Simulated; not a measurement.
# Ba2Br2F2, a composed functional: a self-consistent calculation at fixed positions

Program: an electronic-structure code (development build), plane waves with its own PAW datasets. The cell is strained, with displaced atoms. It was generated, and needn't be a real material.

## Input

Lengths are in Å, energies in eV and positions fractional. Keys for the starting density, mixing and convergence are left out.

```yaml
crystal:
  lattice:
    - [4.573322, 0.002141, 0.011231]
    - [0.002141, 4.59511, 0.004007]
    - [0.018538, 0.006614, 7.558918]
  atoms:
    - { symbol: Ba, position: [0.237327, 0.194751, 0.208145] }
    - { symbol: Ba, position: [0.852695, 0.692257, 0.751315] }
    - { symbol: Br, position: [0.298587, 0.27742, 0.658898] }
    - { symbol: Br, position: [0.763024, 0.786471, 0.384273] }
    - { symbol: F, position: [0.764691, 0.283046, 0.020246] }
    - { symbol: F, position: [0.260026, 0.757023, 0.96123] }
kpoints:
  mp_grid: { grid: [4, 4, 3], shift: [0.5, 0.0, 0.5] }
magnetization:
  spin_polarized: false
scf:
  occupations: { method: fermi_dirac }
  lower_state_search: "off"
hamiltonian:
  pseudopotentials: { kind: paw }
  xc: { exchange: rpbe, correlation: lyp }
total_charge: 2
basis:
  ecutwfc: 420
```

## Result

- Free energy: -19130.2423 eV per cell, -3188.3737 eV per atom (its zero depends on the PAW datasets)
- Energy extrapolated to zero smearing: -19130.0630 eV per cell
- Valence electrons: 46
- k-points at the start of the run: 24
- Spin: not polarised

Electrons near each atom are the smooth valence density's integral over a sphere (radii in Å: Ba 1.40, Br 1.40, F 0.96). The spheres may overlap, only waves up to 11 Å⁻¹ are summed, and the values aren't ionic charges.

| Atom | Electrons |
|---|---|
| Ba 1 | 7.23 |
| Ba 2 | 7.32 |
| Br 3 | 5.82 |
| Br 4 | 5.86 |
| F 5 | 6.55 |
| F 6 | 6.57 |

Long-wave Fourier components of the smooth valence density, as its integral over the cell times exp(-iG·r), in electrons:

| h k l | d, Å | Re | Im |
|---|---|---|---|
| 0 0 1 | 7.559 | 7.82 | 2.14 |
| 0 1 0 | 4.595 | -0.87 | 0.09 |
| 1 0 0 | 4.573 | 3.19 | -0.91 |
| 0 1 1 | 3.929 | -6.48 | -6.52 |
| 0 1 -1 | 3.924 | 4.72 | 2.48 |
| 1 0 1 | 3.921 | 0.01 | -0.83 |
| 1 0 -1 | 3.904 | 1.37 | -3.33 |
| 0 0 2 | 3.779 | 1.13 | -0.73 |
| 1 1 0 | 3.243 | -2.13 | -0.38 |
| 1 -1 0 | 3.240 | 0.86 | -4.87 |
| 1 1 1 | 2.985 | 10.1 | -3.82 |
| 1 -1 1 | 2.980 | -10.9 | -2.38 |
| 1 -1 -1 | 2.975 | -15.9 | 0.61 |
| 1 1 -1 | 2.975 | 15.8 | -3.91 |

This state isn't known to be the ground state.
